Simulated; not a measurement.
# Pb6Cs2VIn, PBE: a self-consistent calculation at fixed positions

Program: an electronic-structure code (development build), plane waves with its own PAW datasets. The cell is a crystal's, with a point defect. It was generated, and needn't be a real material.

## Input

Lengths are in Å, energies in eV and positions fractional. Keys for the starting density, mixing and convergence are left out.

```yaml
crystal:
  lattice:
    - [3.838301, 6.574702, 0.064298]
    - [-3.856973, 6.585483, 0.021337]
    - [0.035841, 0.041247, 6.320596]
  atoms:
    - { symbol: Pb, position: [0.170784, 0.136254, 0.24934] }
    - { symbol: Pb, position: [0.835578, 0.307437, 0.733201] }
    - { symbol: Pb, position: [0.686301, 0.163169, 0.252652] }
    - { symbol: Pb, position: [0.845256, 0.858024, 0.735655] }
    - { symbol: Pb, position: [0.151382, 0.683959, 0.222836] }
    - { symbol: Pb, position: [0.303615, 0.835771, 0.763378] }
    - { symbol: Cs, position: [0.6323, 0.694282, 0.223336] }
    - { symbol: Cs, position: [0.345472, 0.347146, 0.741726] }
    - { symbol: V, position: [0.992566, 0.003263, 0.015672] }
    - { symbol: In, position: [0.990854, 0.007268, 0.509305] }
kpoints:
  mp_grid: { grid: [3, 3, 3], shift: [0.0, 0.5, 0.0] }
magnetization:
  spin_polarized: false
scf:
  occupations: { method: fermi_dirac }
  lower_state_search: "off"
hamiltonian:
  pseudopotentials: { kind: paw }
  xc: pbe
basis:
  ecutwfc: 420
```

## Result

- Free energy: -91282.9444 eV per cell, -9128.2944 eV per atom (its zero depends on the PAW datasets)
- Energy extrapolated to zero smearing: -91282.8250 eV per cell
- Valence electrons: 128
- k-points at the start of the run: 14
- Spin: not polarised

Electrons near each atom are the smooth valence density's integral over a sphere (radii in Å: Pb 1.40, Cs 1.40, V 1.40, In 1.40). The spheres may overlap, only waves up to 11 Å⁻¹ are summed, and the values aren't ionic charges.

| Atom | Electrons |
|---|---|
| Pb 1 | 12.20 |
| Pb 2 | 12.23 |
| Pb 3 | 12.21 |
| Pb 4 | 12.28 |
| Pb 5 | 12.16 |
| Pb 6 | 12.18 |
| Cs 7 | 6.71 |
| Cs 8 | 6.71 |
| V 9 | 12.65 |
| In 10 | 12.28 |

Long-wave Fourier components of the smooth valence density, as its integral over the cell times exp(-iG·r), in electrons:

| h k l | d, Å | Re | Im |
|---|---|---|---|
| 0 1 0 | 6.651 | 35.6 | 0.13 |
| 1 0 0 | 6.634 | 31.6 | 0.24 |
| 1 1 0 | 6.580 | 38.2 | 2.48 |
| 0 0 1 | 6.320 | 1.64 | -0.42 |
| 1 0 1 | 4.614 | -7.37 | -2.41 |
| 0 1 -1 | 4.589 | 5.35 | 5.73 |
| 1 1 1 | 4.588 | 5.30 | 2.23 |
| 0 1 1 | 4.574 | -5.38 | 2.45 |
| 1 0 -1 | 4.539 | 7.29 | -4.23 |
| 1 1 -1 | 4.529 | -2.80 | -2.78 |
| 1 -1 0 | 3.847 | 9.18 | 1.27 |
| 1 2 0 | 3.816 | 10.5 | -2.66 |
| 2 1 0 | 3.806 | 9.93 | 3.74 |
| 0 2 0 | 3.325 | -9.34 | -0.82 |

This state isn't known to be the ground state.
